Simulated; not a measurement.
# YPd2Si2, PBE: a self-consistent calculation at fixed positions

Program: an electronic-structure code (development build), plane waves with its own PAW datasets. The cell is strained, with displaced atoms. It was generated, and needn't be a real material.

## Input

Lengths are in Å, energies in eV and positions fractional. Keys for the starting density, mixing and convergence are left out.

```yaml
crystal:
  lattice:
    - [-0.062373, 3.99958, 0.034988]
    - [4.111156, -0.062373, 0.145356]
    - [1.850986, 1.926864, -4.59672]
  atoms:
    - { symbol: "Y", position: [0.094658, 0.031828, 0.963092] }
    - { symbol: Pd, position: [0.730369, 0.220726, 0.506789] }
    - { symbol: Pd, position: [0.272299, 0.700463, 0.530106] }
    - { symbol: Si, position: [0.330887, 0.332925, 0.233056] }
    - { symbol: Si, position: [0.646234, 0.743304, 0.787118] }
kpoints:
  mp_grid: { grid: [5, 5, 4], shift: [0.5, 0.0, 0.0] }
magnetization:
  spin_polarized: true
  magnetic_field: -36.34
scf:
  occupations: { method: fermi_dirac, width: 0.0223 }
hamiltonian:
  pseudopotentials: { kind: paw }
  xc: pbe
basis:
  ecutwfc: 420
```

## Result

- Free energy: -19067.1038 eV per cell, -3813.4208 eV per atom (its zero depends on the PAW datasets)
- Energy extrapolated to zero smearing: -19067.1016 eV per cell
- Valence electrons: 55
- k-points at the start of the run: 51
- Spin: collinear, with every site's spin moment under 0.01 μB

Electrons near each atom are the smooth valence density's integral over a sphere (radii in Å: Y 1.40, Pd 1.40, Si 1.40). The spheres may overlap, only waves up to 11 Å⁻¹ are summed, and the values aren't ionic charges.

| Atom | Electrons |
|---|---|
| Y 1 | 9.24 |
| Pd 2 | 17.98 |
| Pd 3 | 17.69 |
| Si 4 | 3.95 |
| Si 5 | 4.59 |

Long-wave Fourier components of the smooth valence density, as its integral over the cell times exp(-iG·r), in electrons:

| h k l | d, Å | Re | Im |
|---|---|---|---|
| 0 0 1 | 4.677 | -21.0 | 5.22 |
| 0 1 0 | 3.861 | 3.99 | -1.53 |
| 1 0 0 | 3.702 | -0.05 | -3.83 |
| 0 1 1 | 3.660 | 2.91 | 1.19 |
| 1 0 1 | 3.651 | 8.24 | -3.01 |
| 1 -1 0 | 2.909 | -15.1 | 4.37 |
| 1 1 1 | 2.818 | -16.6 | -5.59 |
| 0 1 -1 | 2.574 | 7.63 | -1.09 |
| 1 -1 1 | 2.513 | 21.7 | -7.75 |
| 1 1 0 | 2.485 | 21.1 | 1.85 |
| 1 0 -1 | 2.482 | 4.64 | -2.81 |
| 1 0 2 | 2.436 | -0.98 | 0.75 |
| 1 -1 -1 | 2.430 | 22.3 | -4.79 |
| 0 1 2 | 2.400 | 5.15 | 1.06 |

This state isn't known to be the ground state.
